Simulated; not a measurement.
# P8Pa6, PBE: a self-consistent calculation at fixed positions

Program: an electronic-structure code (development build), plane waves with its own PAW datasets. The cell is strained, with displaced atoms. It was generated, and needn't be a real material.

## Input

Lengths are in Å, energies in eV and positions fractional. Keys for the starting density, mixing and convergence are left out.

```yaml
crystal:
  lattice:
    - [-4.12983, 4.323841, 4.256472]
    - [4.310565, -4.135187, 4.248553]
    - [3.970998, 3.976355, -4.067819]
  atoms:
    - { symbol: P, position: [0.137344, 0.165793, 0.152155] }
    - { symbol: P, position: [0.843215, 0.490275, 0.998342] }
    - { symbol: P, position: [0.498927, 0.965574, 0.303025] }
    - { symbol: P, position: [0.998342, 0.829253, 0.486531] }
    - { symbol: P, position: [0.3521, 0.489709, 0.999415] }
    - { symbol: P, position: [0.66214, 0.668043, 0.642935] }
    - { symbol: P, position: [0.021209, 0.324847, 0.516043] }
    - { symbol: P, position: [0.517453, 0.020259, 0.830082] }
    - { symbol: Pa, position: [0.274093, 0.636302, 0.400338] }
    - { symbol: Pa, position: [0.343859, 0.219865, 0.584374] }
    - { symbol: Pa, position: [0.734375, 0.873946, 0.1281] }
    - { symbol: Pa, position: [0.154483, 0.747978, 0.890409] }
    - { symbol: Pa, position: [0.622396, 0.382352, 0.248808] }
    - { symbol: Pa, position: [0.889266, 0.103483, 0.751595] }
kpoints:
  mp_grid: { grid: [3, 3, 3], shift: [0.5, 0.5, 0.5] }
magnetization:
  spin_polarized: false
scf:
  occupations: { method: methfessel_paxton, width: 0.0464 }
  lower_state_search: "off"
hamiltonian:
  pseudopotentials: { kind: paw }
  xc: pbe
basis:
  ecutwfc: 420
```

## Result

- Free energy: -87947.8585 eV per cell, -6281.9899 eV per atom (its zero depends on the PAW datasets)
- Energy extrapolated to zero smearing: -87947.8583 eV per cell
- Valence electrons: 118
- k-points at the start of the run: 14
- Spin: not polarised

Electrons near each atom are the smooth valence density's integral over a sphere (radii in Å: P 1.39, Pa 1.40). The spheres may overlap, only waves up to 11 Å⁻¹ are summed, and the values aren't ionic charges.

| Atom | Electrons |
|---|---|
| P 1 | 4.83 |
| P 2 | 4.53 |
| P 3 | 4.92 |
| P 4 | 4.76 |
| P 5 | 4.76 |
| P 6 | 4.77 |
| P 7 | 4.75 |
| P 8 | 4.75 |
| Pa 9 | 9.75 |
| Pa 10 | 9.76 |
| Pa 11 | 9.78 |
| Pa 12 | 9.71 |
| Pa 13 | 9.73 |
| Pa 14 | 9.81 |

Long-wave Fourier components of the smooth valence density, as the integral over the cell of the density times exp(-iG·r), in electrons:

| h k l | d, Å | Re | Im |
|---|---|---|---|
| 1 0 0 | 6.074 | -1.59 | -2.70 |
| 0 1 0 | 6.061 | 2.84 | 1.88 |
| 1 -1 0 | 5.975 | 2.39 | 4.25 |
| 0 1 -1 | 5.800 | -0.45 | -1.43 |
| 1 0 -1 | 5.798 | -1.98 | -1.01 |
| 0 0 1 | 5.742 | -1.36 | -1.89 |
| 1 1 -1 | 4.246 | 2.06 | 0.70 |
| 1 -1 1 | 4.144 | -4.63 | -0.42 |
| 1 -1 -1 | 4.136 | -1.69 | 1.25 |
| 1 1 0 | 3.521 | 5.02 | 8.39 |
| 2 -1 0 | 3.471 | -2.72 | 12.6 |
| 1 -2 0 | 3.464 | 6.83 | 15.9 |
| 2 0 -1 | 3.463 | 5.99 | -11.4 |
| 0 2 -1 | 3.459 | -6.17 | 11.6 |

This state isn't known to be the ground state.
